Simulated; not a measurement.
# BeRu, a composed functional: a self-consistent calculation at fixed positions

Program: an electronic-structure code (development build), plane waves with its own PAW datasets. The cell is a known structure type with other elements put in, then strained and with its atoms displaced. It was generated, and needn't be a real material.

## Input

Lengths are in Å, energies in eV and positions fractional. Keys for the starting density, mixing and convergence are left out.

```yaml
crystal:
  lattice:
    - [2.752957, -0.011743, 0.010178]
    - [-0.011743, 2.74314, -0.008091]
    - [0.010178, -0.008091, 2.770501]
  atoms:
    - { symbol: Be, position: [0.030337, 0.987128, 0.987004] }
    - { symbol: Ru, position: [0.507991, 0.476861, 0.489672] }
kpoints:
  mp_grid: { grid: [6, 7, 6], shift: [0.5, 0.5, 0.5] }
magnetization:
  spin_polarized: false
scf:
  occupations: { method: fermi_dirac }
  lower_state_search: "off"
hamiltonian:
  pseudopotentials: { kind: paw }
  xc: { exchange: { slater: 0.14, pbe: 0.86 }, correlation: pbe }
basis:
  ecutwfc: 420
```

## Result

- Free energy: -5947.0312 eV per cell, -2973.5156 eV per atom (its zero depends on the PAW datasets)
- Energy extrapolated to zero smearing: -5947.0013 eV per cell
- Valence electrons: 18
- k-points at the start of the run: 126
- Spin: not polarised

Electrons near each atom are the smooth valence density's integral over a sphere (radii in Å: Be 1.31, Ru 1.40). The spheres may overlap, only waves up to 11 Å⁻¹ are summed, and the values aren't ionic charges.

| Atom | Electrons |
|---|---|
| Be 1 | 2.65 |
| Ru 2 | 15.47 |

Long-wave Fourier components of the smooth valence density, as its integral over the cell times exp(-iG·r), in electrons:

| h k l | d, Å | Re | Im |
|---|---|---|---|
| 0 0 1 | 2.770 | -8.40 | -0.54 |
| 1 0 0 | 2.753 | -8.37 | 0.33 |
| 0 1 0 | 2.743 | -8.26 | -1.25 |
| 1 0 1 | 1.960 | 5.57 | 0.07 |
| 0 1 -1 | 1.955 | 5.54 | 0.44 |
| 1 -1 0 | 1.951 | 5.43 | -1.08 |
| 1 0 -1 | 1.946 | 5.45 | -0.64 |
| 0 1 1 | 1.944 | 5.37 | 1.14 |
| 1 1 0 | 1.935 | 5.42 | 0.50 |
| 1 -1 1 | 1.602 | -3.72 | 0.49 |
| 1 -1 -1 | 1.588 | -3.55 | 0.95 |
| 1 1 1 | 1.587 | -3.63 | -0.57 |
| 1 1 -1 | 1.585 | -3.66 | -0.09 |
| 0 0 2 | 1.385 | 2.36 | 0.31 |

This state isn't known to be the ground state.
